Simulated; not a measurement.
# IBrNa2O4F4, PBE: a self-consistent calculation at fixed positions

Program: an electronic-structure code (development build), plane waves with its own PAW datasets. The cell is a crystal's, with a point defect. It was generated, and needn't be a real material.

## Input

Lengths are in Å, energies in eV and positions fractional. Keys for the starting density, mixing and convergence are left out.

```yaml
crystal:
  lattice:
    - [3.361597, 3.53449, 0.001083]
    - [3.378968, -3.551037, 0.011991]
    - [-0.01387, 0.011023, -7.159059]
  atoms:
    - { symbol: I, position: [0.517488, 0.425049, 0.743775] }
    - { symbol: Br, position: [0.474042, 0.521482, 0.235842] }
    - { symbol: Na, position: [0.044485, 0.065806, 0.009166] }
    - { symbol: Na, position: [0.018005, 0.002448, 0.501334] }
    - { symbol: O, position: [0.714392, 0.322478, 0.934798] }
    - { symbol: O, position: [0.343827, 0.68391, 0.411794] }
    - { symbol: O, position: [0.282194, 0.666473, 0.065171] }
    - { symbol: O, position: [0.663011, 0.366276, 0.546164] }
    - { symbol: F, position: [0.244168, 0.193238, 0.749341] }
    - { symbol: F, position: [0.753834, 0.803785, 0.283659] }
    - { symbol: F, position: [0.180099, 0.250497, 0.289833] }
    - { symbol: F, position: [0.839695, 0.776896, 0.772205] }
kpoints:
  mp_grid: { grid: [4, 4, 3], shift: [0.0, 0.0, 0.5] }
magnetization:
  spin_polarized: false
scf:
  occupations: { method: gaussian, width: 0.1236 }
  lower_state_search: "off"
hamiltonian:
  pseudopotentials: { kind: paw }
  xc: pbe
basis:
  ecutwfc: 420
```

## Result

- Free energy: -18761.3796 eV per cell, -1563.4483 eV per atom (its zero depends on the PAW datasets)
- Energy extrapolated to zero smearing: -18761.3796 eV per cell
- Valence electrons: 94
- k-points at the start of the run: 26
- Spin: not polarised

Electrons near each atom are the smooth valence density's integral over a sphere (radii in Å: I 1.40, Br 1.40, Na 1.40, O 0.95, F 0.96). The spheres may overlap, only waves up to 11 Å⁻¹ are summed, and the values aren't ionic charges.

| Atom | Electrons |
|---|---|
| I 1 | 17.19 |
| Br 2 | 7.61 |
| Na 3 | 8.45 |
| Na 4 | 8.47 |
| O 5 | 5.79 |
| O 6 | 5.78 |
| O 7 | 5.65 |
| O 8 | 5.98 |
| F 9 | 6.92 |
| F 10 | 6.69 |
| F 11 | 6.72 |
| F 12 | 6.69 |

Long-wave Fourier components of the smooth valence density, as its integral over the cell times exp(-iG·r), in electrons:

| h k l | d, Å | Re | Im |
|---|---|---|---|
| 0 0 1 | 7.159 | -2.11 | 7.79 |
| 0 1 0 | 4.896 | -6.97 | -7.62 |
| 1 0 0 | 4.872 | -3.90 | -2.32 |
| 0 1 -1 | 4.050 | -12.5 | 4.09 |
| 0 1 1 | 4.032 | 12.0 | -7.92 |
| 1 0 -1 | 4.029 | 10.8 | 6.08 |
| 1 0 1 | 4.026 | -5.48 | -8.09 |
| 0 0 2 | 3.579 | -9.26 | 6.32 |
| 1 -1 0 | 3.543 | 36.8 | -5.00 |
| 1 1 0 | 3.370 | 23.7 | -1.36 |
| 1 -1 1 | 3.179 | 15.0 | 8.67 |
| 1 -1 -1 | 3.171 | -24.8 | -5.28 |
| 1 1 -1 | 3.054 | 4.92 | -7.50 |
| 1 1 1 | 3.045 | -4.77 | 5.41 |

This state isn't known to be the ground state.
